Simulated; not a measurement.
# HoP, r2SCAN: a self-consistent calculation at fixed positions

Program: an electronic-structure code (development build), plane waves with its own PAW datasets. The cell matches entry 1537718 of the Crystallography Open Database, at 1.010 times its volume per atom.

## Input

Lengths are in Å, energies in eV and positions fractional. Keys for the starting density, mixing and convergence are left out.

```yaml
crystal:
  lattice:
    - [0.0, 2.818859, 2.818859]
    - [2.818859, 0.0, 2.818859]
    - [2.818859, 2.818859, 0.0]
  atoms:
    - { symbol: Ho, position: [0.0, 0.0, 0.0] }
    - { symbol: P, position: [0.5, 0.5, 0.5] }
kpoints:
  mp_grid: { grid: [6, 6, 6], shift: [0.0, 0.0, 0.0] }
magnetization:
  spin_polarized: false
scf:
  occupations: { method: fermi_dirac, width: 0.0334 }
  lower_state_search: "off"
hamiltonian:
  pseudopotentials: { kind: paw }
  xc: r2scan
basis:
  ecutwfc: 500
```

## Result

- Free energy: -12089.8667 eV per cell, -6044.9334 eV per atom (its zero depends on the PAW datasets)
- Energy extrapolated to zero smearing: -12089.8368 eV per cell
- Valence electrons: 26
- k-points at the start of the run: 16
- Spin: not polarised

Electrons near each atom are the smooth valence density's integral over a sphere (radii in Å: Ho 1.40, P 1.39). The spheres may overlap, only waves up to 11 Å⁻¹ are summed, and the values aren't ionic charges.

| Atom | Electrons |
|---|---|
| Ho 1 | 18.89 |
| P 2 | 4.63 |

Long-wave Fourier components of the smooth valence density, as its integral over the cell times exp(-iG·r), in electrons:

| h k l | d, Å | Re | Im |
|---|---|---|---|
| 0 0 1 | 3.255 | 12.1 | 0.00 |
| 0 1 0 | 3.255 | 12.1 | 0.00 |
| 1 0 0 | 3.255 | 12.1 | 0.00 |
| 1 1 1 | 3.255 | 12.1 | 0.00 |
| 0 1 1 | 2.819 | 14.5 | 0.00 |
| 1 0 1 | 2.819 | 14.5 | 0.00 |
| 1 1 0 | 2.819 | 14.5 | 0.00 |
| 1 2 1 | 1.993 | 9.58 | 0.00 |
| 2 1 1 | 1.993 | 9.58 | 0.00 |
| 0 1 -1 | 1.993 | 9.58 | 0.00 |
| 1 0 -1 | 1.993 | 9.58 | 0.00 |
| 1 1 2 | 1.993 | 9.58 | 0.00 |
| 1 -1 0 | 1.993 | 9.58 | 0.00 |
| 0 1 2 | 1.700 | 7.60 | 0.00 |

A later search on this cell and these settings reached a state 111 meV per atom lower, so the state above isn't the ground state.
